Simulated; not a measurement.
# SrTe2, r2SCAN: a self-consistent calculation at fixed positions

Program: an electronic-structure code (development build), plane waves with its own PAW datasets. The cell is a known structure type with other elements put in, at an estimated volume. It was generated, and needn't be a real material.

## Input

Lengths are in Å, energies in eV and positions fractional. Keys for the starting density, mixing and convergence are left out.

```yaml
crystal:
  lattice:
    - [0.0, 3.605392, 3.605392]
    - [3.605392, 0.0, 3.605392]
    - [3.605392, 3.605392, 0.0]
  atoms:
    - { symbol: Sr, position: [0.0, 0.0, 0.0] }
    - { symbol: Te, position: [0.25, 0.25, 0.25] }
    - { symbol: Te, position: [0.75, 0.75, 0.75] }
kpoints:
  mp_grid: { grid: [4, 4, 4], shift: [0.0, 0.0, 0.0] }
magnetization:
  spin_polarized: false
scf:
  occupations: { method: fermi_dirac }
  lower_state_search: "off"
hamiltonian:
  pseudopotentials: { kind: paw }
  xc: r2scan
basis:
  ecutwfc: 500
```

## Result

- Free energy: -17546.8851 eV per cell, -5848.9617 eV per atom (its zero depends on the PAW datasets)
- Energy extrapolated to zero smearing: -17546.8421 eV per cell
- Valence electrons: 42
- k-points at the start of the run: 8
- Spin: not polarised

Electrons near each atom are the smooth valence density's integral over a sphere (radii in Å: Sr 1.40, Te 1.40). The spheres may overlap, only waves up to 11 Å⁻¹ are summed, and the values aren't ionic charges.

| Atom | Electrons |
|---|---|
| Sr 1 | 8.18 |
| Te 2 | 14.15 |
| Te 3 | 14.15 |

Long-wave Fourier components of the smooth valence density, as its integral over the cell times exp(-iG·r), in electrons:

| h k l | d, Å | Re | Im |
|---|---|---|---|
| 0 1 0 | 4.163 | 6.31 | 0.00 |
| 1 0 0 | 4.163 | 6.31 | 0.00 |
| 1 1 1 | 4.163 | 6.31 | 0.00 |
| 0 0 1 | 4.163 | 6.31 | 0.00 |
| 0 1 1 | 3.605 | -16.1 | 0.00 |
| 1 0 1 | 3.605 | -16.1 | 0.00 |
| 1 1 0 | 3.605 | -16.1 | 0.00 |
| 0 1 -1 | 2.549 | 19.7 | 0.00 |
| 1 0 -1 | 2.549 | 19.7 | 0.00 |
| 1 1 2 | 2.549 | 19.7 | 0.00 |
| 1 2 1 | 2.549 | 19.7 | 0.00 |
| 1 -1 0 | 2.549 | 19.7 | 0.00 |
| 2 1 1 | 2.549 | 19.7 | 0.00 |
| 2 2 1 | 2.174 | 2.78 | 0.00 |

This state isn't known to be the ground state.
